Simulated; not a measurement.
# O2Mn2K2, a composed functional: a self-consistent calculation at fixed positions

Program: an electronic-structure code (development build), plane waves with its own PAW datasets. The cell is a known structure type with other elements put in, at an estimated volume. It was generated, and needn't be a real material.

## Input

Lengths are in Å, energies in eV and positions fractional. Keys for the starting density, mixing and convergence are left out.

```yaml
crystal:
  lattice:
    - [5.64332107, 0.0, 0.0]
    - [2.82166054, -4.89712795, 0.0]
    - [0.0, 0.0, -4.86555864]
  atoms:
    - { symbol: O, position: [0.8739, 0.2522, 0.75] }
    - { symbol: O, position: [0.1261, 0.7478, 0.25] }
    - { symbol: Mn, position: [0.0, 0.0, 0.0], spin: 4.5 }
    - { symbol: Mn, position: [0.0, 0.0, 0.5], spin: 4.5 }
    - { symbol: K, position: [0.3285, 0.343, 0.75] }
    - { symbol: K, position: [0.6715, 0.657, 0.25] }
kpoints:
  mp_grid: { grid: [4, 4, 4], shift: [0, 0, 0] }
magnetization:
  spin_polarized: true
scf:
  occupations: { method: fermi_dirac }
hamiltonian:
  pseudopotentials: { kind: paw }
  xc: { exchange: pbesol, correlation: pbesol, exx: { coeff: 0.262 } }
basis:
  ecutwfc: 420
```

## Result

- Free energy: -11927.5436 eV per cell, -1987.9239 eV per atom (its zero depends on the PAW datasets)
- Energy extrapolated to zero smearing: -11927.5418 eV per cell
- Valence electrons: 60
- k-points at the start of the run: 21
- Spin: collinear
- Total spin moment of the cell: about 0.0 μB

Electrons near each atom are the smooth valence density's integral over a sphere (radii in Å: O 0.95, Mn 1.40, K 1.40). The spheres may overlap, only waves up to 11 Å⁻¹ are summed, and the values aren't ionic charges. The spin moments are the program's own, from other spheres that don't overlap.

| Atom | Electrons | Spin moment, μB |
|---|---|---|
| O 1 | 5.86 | 0.00 |
| O 2 | 5.86 | 0.00 |
| Mn 3 | 15.61 | 3.05 |
| Mn 4 | 15.61 | -3.05 |
| K 5 | 7.84 | 0.00 |
| K 6 | 7.84 | 0.00 |

Long-wave Fourier components of the smooth valence density, as its integral over the cell times exp(-iG·r), in electrons:

| h k l | d, Å | Re | Im |
|---|---|---|---|
| 0 1 0 | 4.897 | 17.7 | 0.00 |
| 1 0 0 | 4.890 | 26.8 | 0.00 |
| 1 1 0 | 4.890 | 26.8 | 0.00 |
| 0 1 1 | 3.452 | 19.2 | 0.00 |
| 0 1 -1 | 3.452 | -19.2 | 0.00 |
| 1 0 1 | 3.449 | 2.97 | 0.00 |
| 1 0 -1 | 3.449 | -2.97 | 0.00 |
| 1 1 1 | 3.449 | -2.97 | 0.00 |
| 1 1 -1 | 3.449 | 2.97 | 0.00 |
| 1 2 0 | 2.826 | 23.1 | 0.00 |
| 1 -1 0 | 2.826 | 23.1 | 0.00 |
| 2 1 0 | 2.822 | 38.0 | 0.00 |
| 0 2 0 | 2.449 | 7.11 | 0.00 |
| 2 0 0 | 2.445 | 13.4 | 0.00 |

This state isn't known to be the ground state.
